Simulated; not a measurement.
# S2LuRb, PBE: a self-consistent calculation at fixed positions

Program: an electronic-structure code (development build), plane waves with its own PAW datasets. The cell is a known structure type with other elements put in, then strained and with its atoms displaced. It was generated, and needn't be a real material.

## Input

Lengths are in Å, energies in eV and positions fractional. Keys for the starting density, mixing and convergence are left out.

```yaml
crystal:
  lattice:
    - [4.11238, 0.019212, 0.013498]
    - [-2.039552, 3.532887, -0.010218]
    - [0.014638, -2.369295, 7.957239]
  atoms:
    - { symbol: S, position: [0.230409, 0.498485, 0.707736] }
    - { symbol: S, position: [0.787525, 0.55282, 0.30995] }
    - { symbol: Lu, position: [0.489602, 0.98726, 0.503392] }
    - { symbol: Rb, position: [0.005505, 0.024994, 0.016347] }
kpoints:
  mp_grid: { grid: [5, 5, 3], shift: [0.0, 0.0, 0.0] }
magnetization:
  spin_polarized: false
scf:
  occupations: { method: fermi_dirac }
  lower_state_search: "off"
hamiltonian:
  pseudopotentials: { kind: paw }
  xc: pbe
basis:
  ecutwfc: 420
```

## Result

- Free energy: -19810.9012 eV per cell, -4952.7253 eV per atom (its zero depends on the PAW datasets)
- Energy extrapolated to zero smearing: -19810.9012 eV per cell
- Valence electrons: 46
- k-points at the start of the run: 38
- Spin: not polarised

Electrons near each atom are the smooth valence density's integral over a sphere (radii in Å: S 1.32, Lu 1.40, Rb 1.40). The spheres may overlap, only waves up to 11 Å⁻¹ are summed, and the values aren't ionic charges.

| Atom | Electrons |
|---|---|
| S 1 | 5.30 |
| S 2 | 5.34 |
| Lu 3 | 22.66 |
| Rb 4 | 7.47 |

Long-wave Fourier components of the smooth valence density, as its integral over the cell times exp(-iG·r), in electrons:

| h k l | d, Å | Re | Im |
|---|---|---|---|
| 0 0 1 | 7.955 | -19.0 | -0.09 |
| 0 0 2 | 3.977 | 18.7 | -1.27 |
| 1 0 0 | 3.534 | -12.3 | -1.45 |
| 0 1 -1 | 3.505 | -12.4 | -2.27 |
| 1 -1 0 | 3.500 | -13.6 | 0.87 |
| 1 0 -1 | 3.417 | 16.6 | 1.94 |
| 1 -1 1 | 3.402 | 16.9 | -0.88 |
| 0 1 0 | 3.394 | 16.6 | 1.76 |
| 1 0 1 | 3.070 | 26.5 | -0.38 |
| 0 1 -2 | 3.049 | 26.3 | 2.06 |
| 1 -1 -1 | 3.037 | 26.6 | 1.90 |
| 1 -1 2 | 2.853 | -9.78 | 0.63 |
| 1 0 -2 | 2.853 | -10.5 | -1.03 |
| 0 1 1 | 2.842 | -10.6 | -2.49 |

This state isn't known to be the ground state.
